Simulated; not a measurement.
# TeBaGeH, PBE: a self-consistent calculation at fixed positions

Program: an electronic-structure code (development build), plane waves with its own PAW datasets. The cell is a known structure type with other elements put in, then strained and with its atoms displaced. It was generated, and needn't be a real material.

## Input

Lengths are in Å, energies in eV and positions fractional. Keys for the starting density, mixing and convergence are left out.

```yaml
crystal:
  lattice:
    - [2.354619, 4.043059, 0.001405]
    - [-2.363732, 4.04832, -0.01654]
    - [0.021607, -0.010521, 5.679018]
  atoms:
    - { symbol: Te, position: [0.660051, 0.669479, 0.56235] }
    - { symbol: Ba, position: [0.005987, 0.990698, 0.985628] }
    - { symbol: Ge, position: [0.317735, 0.322618, 0.457977] }
    - { symbol: H, position: [0.691714, 0.64186, 0.883488] }
kpoints:
  mp_grid: { grid: [5, 5, 3], shift: [0.0, 0.5, 0.0] }
magnetization:
  spin_polarized: false
scf:
  occupations: { method: fermi_dirac }
  lower_state_search: "off"
hamiltonian:
  pseudopotentials: { kind: paw }
  xc: pbe
basis:
  ecutwfc: 420
```

## Result

- Free energy: -17240.5396 eV per cell, -4310.1349 eV per atom (its zero depends on the PAW datasets)
- Energy extrapolated to zero smearing: -17240.4904 eV per cell
- Valence electrons: 41
- k-points at the start of the run: 38
- Spin: not polarised

Electrons near each atom are the smooth valence density's integral over a sphere (radii in Å: Te 1.40, Ba 1.40, Ge 1.40, H 0.66). The spheres may overlap, only waves up to 11 Å⁻¹ are summed, and the values aren't ionic charges.

| Atom | Electrons |
|---|---|
| Te 1 | 14.17 |
| Ba 2 | 7.35 |
| Ge 3 | 12.77 |
| H 4 | 0.66 |

Long-wave Fourier components of the smooth valence density, as its integral over the cell times exp(-iG·r), in electrons:

| h k l | d, Å | Re | Im |
|---|---|---|---|
| 0 0 1 | 5.679 | -16.8 | 3.11 |
| 0 1 0 | 4.080 | -5.88 | 1.06 |
| 1 0 0 | 4.072 | -5.91 | 0.17 |
| 1 1 0 | 4.046 | -7.89 | -2.15 |
| 0 1 -1 | 3.327 | 18.7 | 1.92 |
| 1 0 1 | 3.317 | 6.79 | 0.67 |
| 1 0 -1 | 3.302 | 18.9 | 2.20 |
| 1 1 -1 | 3.301 | 8.58 | 0.23 |
| 0 1 1 | 3.300 | 6.30 | 0.69 |
| 1 1 1 | 3.289 | 20.1 | 0.19 |
| 0 0 2 | 2.839 | 17.4 | -0.54 |
| 1 -1 0 | 2.359 | 18.1 | 0.33 |
| 1 2 0 | 2.344 | 17.7 | 2.18 |
| 0 1 -2 | 2.340 | -11.5 | -2.29 |

This state isn't known to be the ground state.
